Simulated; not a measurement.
# Nb6Sb2, r2SCAN: a self-consistent calculation at fixed positions

Program: an electronic-structure code (development build), plane waves with its own PAW datasets. The cell is a known structure type with other elements put in, then strained and with its atoms displaced. It was generated, and needn't be a real material.

## Input

Lengths are in Å, energies in eV and positions fractional. Keys for the starting density, mixing and convergence are left out.

```yaml
crystal:
  lattice:
    - [5.294108, 0.044899, -0.00213]
    - [0.044899, 5.312289, -0.014769]
    - [-0.00213, -0.014769, 5.307321]
  atoms:
    - { symbol: Nb, position: [0.244499, 0.016873, 0.568196] }
    - { symbol: Nb, position: [0.57431, 0.786038, 0.981833] }
    - { symbol: Nb, position: [0.782281, 0.006653, 0.510494] }
    - { symbol: Nb, position: [0.536868, 0.313804, 0.963093] }
    - { symbol: Nb, position: [0.003916, 0.494269, 0.752029] }
    - { symbol: Nb, position: [0.996259, 0.502655, 0.242375] }
    - { symbol: Sb, position: [0.997688, 0.980218, 0.045672] }
    - { symbol: Sb, position: [0.482054, 0.488893, 0.50849] }
kpoints:
  mp_grid: { grid: [4, 4, 4], shift: [0.0, 0.0, 0.0] }
magnetization:
  spin_polarized: false
scf:
  occupations: { method: fermi_dirac }
  lower_state_search: "off"
hamiltonian:
  pseudopotentials: { kind: paw }
  xc: r2scan
basis:
  ecutwfc: 500
```

## Result

- Free energy: -40380.1066 eV per cell, -5047.5133 eV per atom (its zero depends on the PAW datasets)
- Energy extrapolated to zero smearing: -40380.0350 eV per cell
- Valence electrons: 108
- k-points at the start of the run: 36
- Spin: not polarised

Electrons near each atom are the smooth valence density's integral over a sphere (radii in Å: Nb 1.40, Sb 1.40). The spheres may overlap, only waves up to 11 Å⁻¹ are summed, and the values aren't ionic charges.

| Atom | Electrons |
|---|---|
| Nb 1 | 11.52 |
| Nb 2 | 11.63 |
| Nb 3 | 11.54 |
| Nb 4 | 11.59 |
| Nb 5 | 11.54 |
| Nb 6 | 11.50 |
| Sb 7 | 13.53 |
| Sb 8 | 13.43 |

Long-wave Fourier components of the smooth valence density, as its integral over the cell times exp(-iG·r), in electrons:

| h k l | d, Å | Re | Im |
|---|---|---|---|
| 0 1 0 | 5.312 | -1.86 | -0.51 |
| 0 0 1 | 5.307 | 0.78 | 5.83 |
| 1 0 0 | 5.293 | 3.95 | 5.69 |
| 1 1 0 | 3.782 | 4.76 | 3.30 |
| 0 1 -1 | 3.765 | 0.25 | 3.77 |
| 1 0 -1 | 3.749 | 0.80 | 12.5 |
| 1 0 1 | 3.747 | 5.96 | 0.41 |
| 0 1 1 | 3.744 | 4.51 | 3.79 |
| 1 -1 0 | 3.718 | 9.95 | -0.68 |
| 1 1 -1 | 3.086 | -4.50 | 1.00 |
| 1 1 1 | 3.073 | -0.35 | -2.50 |
| 1 -1 1 | 3.050 | 2.20 | -3.05 |
| 1 -1 -1 | 3.040 | -2.24 | -0.80 |
| 0 2 0 | 2.656 | 29.6 | 8.32 |

This state isn't known to be the ground state.
